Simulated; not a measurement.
# Co5O10H5F4Sr4Se4Cu4, PBEsol: a self-consistent calculation at fixed positions

Program: an electronic-structure code (development build), plane waves with its own PAW datasets. The cell is a stack of two films. It was generated, and needn't be a real material.

## Input

Lengths are in Å, energies in eV and positions fractional. Keys for the starting density, mixing and convergence are left out.

```yaml
crystal:
  lattice:
    - [4.534447, -0.050694, 0.036973]
    - [0.463451, -4.418903, -0.216093]
    - [0.189131, 1.165256, 23.035722]
  atoms:
    - { symbol: Co, position: [0.234835, 0.158612, 0.008219] }
    - { symbol: Co, position: [0.75555, 0.078229, 0.078336] }
    - { symbol: Co, position: [0.274875, 0.977734, 0.146858] }
    - { symbol: Co, position: [0.799703, 0.880892, 0.212267] }
    - { symbol: Co, position: [0.306006, 0.777818, 0.279827] }
    - { symbol: O, position: [0.545974, 0.38959, 0.018853] }
    - { symbol: O, position: [0.061499, 0.264097, 0.088704] }
    - { symbol: O, position: [0.605085, 0.151939, 0.155619] }
    - { symbol: O, position: [0.12841, 0.059681, 0.231627] }
    - { symbol: O, position: [0.615601, 0.993708, 0.295778] }
    - { symbol: O, position: [0.459747, 0.874138, 0.06564] }
    - { symbol: O, position: [0.96253, 0.778408, 0.133429] }
    - { symbol: O, position: [0.468383, 0.692357, 0.201051] }
    - { symbol: O, position: [0.028384, 0.584338, 0.268828] }
    - { symbol: O, position: [0.541684, 0.495715, 0.330612] }
    - { symbol: H, position: [0.534331, 0.584035, 0.041705] }
    - { symbol: H, position: [0.011891, 0.543432, 0.108427] }
    - { symbol: H, position: [0.543005, 0.42291, 0.176276] }
    - { symbol: H, position: [0.064914, 0.335175, 0.246786] }
    - { symbol: H, position: [0.588814, 0.225291, 0.315074] }
    - { symbol: F, position: [0.378855, 0.624794, 0.644016] }
    - { symbol: F, position: [0.421886, 0.610355, 0.970199] }
    - { symbol: F, position: [0.8907, 0.148203, 0.646148] }
    - { symbol: F, position: [0.897155, 0.14235, 0.970435] }
    - { symbol: Sr, position: [0.90184, 0.614756, 0.533579] }
    - { symbol: Sr, position: [0.88703, 0.638407, 0.856364] }
    - { symbol: Sr, position: [0.371521, 0.119805, 0.42492] }
    - { symbol: Sr, position: [0.407771, 0.107569, 0.752787] }
    - { symbol: Se, position: [0.893954, 0.622505, 0.375158] }
    - { symbol: Se, position: [0.899051, 0.6209, 0.693884] }
    - { symbol: Se, position: [0.407172, 0.117359, 0.584545] }
    - { symbol: Se, position: [0.425017, 0.123018, 0.912162] }
    - { symbol: Cu, position: [0.412053, 0.635104, 0.480989] }
    - { symbol: Cu, position: [0.378503, 0.62253, 0.807757] }
    - { symbol: Cu, position: [0.888797, 0.13444, 0.479675] }
    - { symbol: Cu, position: [0.892035, 0.136078, 0.803936] }
kpoints:
  mp_grid: { grid: [4, 4, 1], shift: [0.5, 0.5, 0.0] }
magnetization:
  spin_polarized: false
scf:
  occupations: { method: fermi_dirac, width: 0.0379 }
  lower_state_search: "off"
hamiltonian:
  pseudopotentials: { kind: paw }
  xc: pbesol
basis:
  ecutwfc: 420
```

## Result

- Free energy: -96350.8679 eV per cell, -2676.4130 eV per atom (its zero depends on the PAW datasets)
- Energy extrapolated to zero smearing: -96350.8117 eV per cell
- Valence electrons: 358
- k-points at the start of the run: 8
- Spin: not polarised

Electrons near each atom are the smooth valence density's integral over a sphere (radii in Å: Co 1.39, O 0.95, H 0.66, F 0.96, Sr 1.40, Se 1.40, Cu 1.40). The spheres may overlap, only waves up to 11 Å⁻¹ are summed, and the values aren't ionic charges.

| Atom | Electrons |
|---|---|
| Co 1 | 17.41 |
| Co 2 | 18.15 |
| Co 3 | 17.88 |
| Co 4 | 17.70 |
| Co 5 | 18.44 |
| O 6 | 5.83 |
| O 7 | 5.77 |
| O 8 | 5.77 |
| O 9 | 5.76 |
| O 10 | 5.78 |
| O 11 | 5.72 |
| O 12 | 5.82 |
| O 13 | 5.71 |
| O 14 | 5.84 |
| O 15 | 5.63 |
| H 16 | 1.16 |
| H 17 | 0.84 |
| H 18 | 0.72 |
| H 19 | 0.84 |
| H 20 | 1.01 |
| F 21 | 6.57 |
| F 22 | 6.65 |
| F 23 | 6.57 |
| F 24 | 6.71 |
| Sr 25 | 8.33 |
| Sr 26 | 8.38 |
| Sr 27 | 8.34 |
| Sr 28 | 8.34 |
| Se 29 | 14.83 |
| Se 30 | 14.59 |
| Se 31 | 14.66 |
| Se 32 | 14.87 |
| Cu 33 | 18.58 |
| Cu 34 | 18.62 |
| Cu 35 | 18.62 |
| Cu 36 | 18.64 |

Long-wave Fourier components of the smooth valence density, as its integral over the cell times exp(-iG·r), in electrons:

| h k l | d, Å | Re | Im |
|---|---|---|---|
| 0 0 1 | 22.947 | 17.2 | -23.5 |
| 0 0 2 | 11.473 | -2.67 | -8.25 |
| 0 0 3 | 7.649 | -32.7 | -13.0 |
| 0 0 4 | 5.737 | 30.2 | -12.4 |
| 0 0 5 | 4.589 | 6.17 | -26.7 |
| 1 0 0 | 4.503 | -13.5 | -8.21 |
| 1 0 1 | 4.442 | -9.23 | -11.1 |
| 0 1 -1 | 4.401 | 7.69 | 1.10 |
| 0 1 0 | 4.397 | 45.9 | 6.24 |
| 1 0 -1 | 4.396 | -8.95 | -11.3 |
| 0 1 -2 | 4.250 | 12.7 | -16.5 |
| 0 1 1 | 4.240 | 67.0 | -53.6 |
| 1 0 2 | 4.231 | -13.5 | -12.9 |
| 1 0 -2 | 4.153 | -18.3 | -2.32 |

This state isn't known to be the ground state.
